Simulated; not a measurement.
# Si2Ni, r2SCAN +U: a self-consistent calculation at fixed positions

Program: an electronic-structure code (development build), plane waves with its own PAW datasets. The cell is strained, with displaced atoms. It was generated, and needn't be a real material.

## Input

Lengths are in Å, energies in eV and positions fractional. Keys for the starting density, mixing and convergence are left out.

```yaml
crystal:
  lattice:
    - [-0.023677, 2.686234, 2.731654]
    - [2.713644, -0.002041, 2.710018]
    - [2.686572, 2.637526, 0.025032]
  atoms:
    - { symbol: Si, position: [0.281529, 0.298518, 0.213815] }
    - { symbol: Si, position: [0.820986, 0.752551, 0.722856] }
    - { symbol: Ni, position: [0.085289, 0.964342, 0.977666] }
kpoints:
  mp_grid: { grid: [6, 6, 6], shift: [0.0, 0.5, 0.0] }
magnetization:
  spin_polarized: false
scf:
  occupations: { method: fermi_dirac }
  lower_state_search: "off"
hamiltonian:
  pseudopotentials: { kind: paw }
  xc: r2scan
  hubbard:
    projectors: all-electron-ortho-atomic
    sites: [{ species: Ni, l: d, u: 6.89, j: 0.76 }]
basis:
  ecutwfc: 500
```

## Result

- Free energy: -7121.2855 eV per cell, -2373.7618 eV per atom (its zero depends on the PAW datasets)
- Energy extrapolated to zero smearing: -7121.2743 eV per cell
- Valence electrons: 26
- k-points at the start of the run: 108
- Spin: not polarised

Electrons near each atom are the smooth valence density's integral over a sphere (radii in Å: Si 1.40, Ni 1.38). The spheres may overlap, only waves up to 11 Å⁻¹ are summed, and the values aren't ionic charges.

| Atom | Electrons |
|---|---|
| Si 1 | 3.79 |
| Si 2 | 3.66 |
| Ni 3 | 18.77 |

Eigenvalues of the Hubbard occupation matrices (for one spin):

- Ni 3 3d: 0.87 0.88 0.88 0.95 0.95

Long-wave Fourier components of the smooth valence density, as its integral over the cell times exp(-iG·r), in electrons:

| h k l | d, Å | Re | Im |
|---|---|---|---|
| 1 0 0 | 3.147 | 12.4 | -7.31 |
| 0 1 0 | 3.114 | 13.3 | 3.22 |
| 1 1 1 | 3.110 | 13.8 | -2.38 |
| 0 0 1 | 3.072 | 13.9 | 1.96 |
| 0 1 1 | 2.712 | 10.7 | 4.62 |
| 1 1 0 | 2.708 | 11.1 | -3.29 |
| 1 0 1 | 2.662 | 10.6 | -4.83 |
| 1 -1 0 | 1.918 | 7.17 | -6.92 |
| 1 2 1 | 1.918 | 9.92 | 0.60 |
| 2 1 1 | 1.915 | 7.57 | -6.48 |
| 1 0 -1 | 1.915 | 7.77 | -6.25 |
| 0 1 -1 | 1.882 | 9.67 | 0.90 |
| 1 1 2 | 1.882 | 9.72 | -0.29 |
| 1 -1 -1 | 1.643 | 5.36 | -6.78 |

This state isn't known to be the ground state.
